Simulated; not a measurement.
# CuO4Sb2, r2SCAN +U: a self-consistent calculation at fixed positions

Program: an electronic-structure code (development build), plane waves with its own PAW datasets. The cell is a known structure type with other elements put in, at an estimated volume. It was generated, and needn't be a real material.

## Input

Lengths are in Å, energies in eV and positions fractional. Keys for the starting density, mixing and convergence are left out.

```yaml
crystal:
  lattice:
    - [0.0, 4.04163433, 0.0]
    - [4.04163433, 0.0, 0.0]
    - [2.02081767, 2.02081767, -6.16918727]
  atoms:
    - { symbol: Cu, position: [0.0, 0.0, 0.0], spin: 1.0 }
    - { symbol: O, position: [0.5, 0.0, 0.0] }
    - { symbol: O, position: [0.0, 0.5, 0.0] }
    - { symbol: Sb, position: [0.3529, 0.3529, 0.2942] }
    - { symbol: Sb, position: [0.6471, 0.6471, 0.7058] }
    - { symbol: O, position: [0.75, 0.25, 0.5] }
    - { symbol: O, position: [0.25, 0.75, 0.5] }
kpoints:
  mp_grid: { grid: [5, 5, 3], shift: [0.0, 0.0, 0.0] }
magnetization:
  spin_polarized: true
scf:
  occupations: { method: fermi_dirac, width: 0.0153 }
hamiltonian:
  pseudopotentials: { kind: paw }
  xc: r2scan
  hubbard:
    projectors: all-electron-ortho-atomic
    sites:
      - { species: Cu, l: d, u_eff: 4.52 }
      - { species: O, l: p, u_eff: 5.28 }
basis:
  ecutwfc: 500
```

## Result

- Free energy: -21889.7732 eV per cell, -3127.1105 eV per atom (its zero depends on the PAW datasets)
- Energy extrapolated to zero smearing: -21889.7732 eV per cell
- Valence electrons: 73
- k-points at the start of the run: 24
- Spin: collinear
- Total spin moment of the cell: about 1.0 μB

Electrons near each atom are the smooth valence density's integral over a sphere (radii in Å: Cu 1.40, O 0.95, Sb 1.40). The spheres may overlap, only waves up to 11 Å⁻¹ are summed, and the values aren't ionic charges. The spin moments are the program's own, from other spheres that don't overlap.

| Atom | Electrons | Spin moment, μB |
|---|---|---|
| Cu 1 | 18.52 | 0.78 |
| O 2 | 5.69 | 0.13 |
| O 3 | 5.69 | 0.13 |
| Sb 4 | 12.56 | 0.00 |
| Sb 5 | 12.56 | 0.00 |
| O 6 | 5.68 | -0.01 |
| O 7 | 5.68 | -0.01 |

Long-wave Fourier components of the smooth valence density, as its integral over the cell times exp(-iG·r), in electrons:

| h k l | d, Å | Re | Im |
|---|---|---|---|
| 0 0 1 | 6.169 | 10.7 | 0.00 |
| 0 1 0 | 3.841 | 3.24 | 0.00 |
| 0 1 1 | 3.841 | 3.24 | 0.00 |
| 1 0 0 | 3.841 | 3.24 | 0.00 |
| 1 0 1 | 3.841 | 3.24 | 0.00 |
| 0 0 2 | 3.085 | 18.0 | 0.00 |
| 0 1 2 | 2.883 | 29.9 | 0.00 |
| 0 1 -1 | 2.883 | 29.9 | 0.00 |
| 1 0 2 | 2.883 | 29.9 | 0.00 |
| 1 0 -1 | 2.883 | 29.9 | 0.00 |
| 1 1 1 | 2.858 | 13.0 | 0.00 |
| 1 -1 0 | 2.858 | 13.0 | 0.00 |
| 1 1 0 | 2.593 | 9.26 | 0.00 |
| 1 1 2 | 2.593 | 9.26 | 0.00 |

This state isn't known to be the ground state.
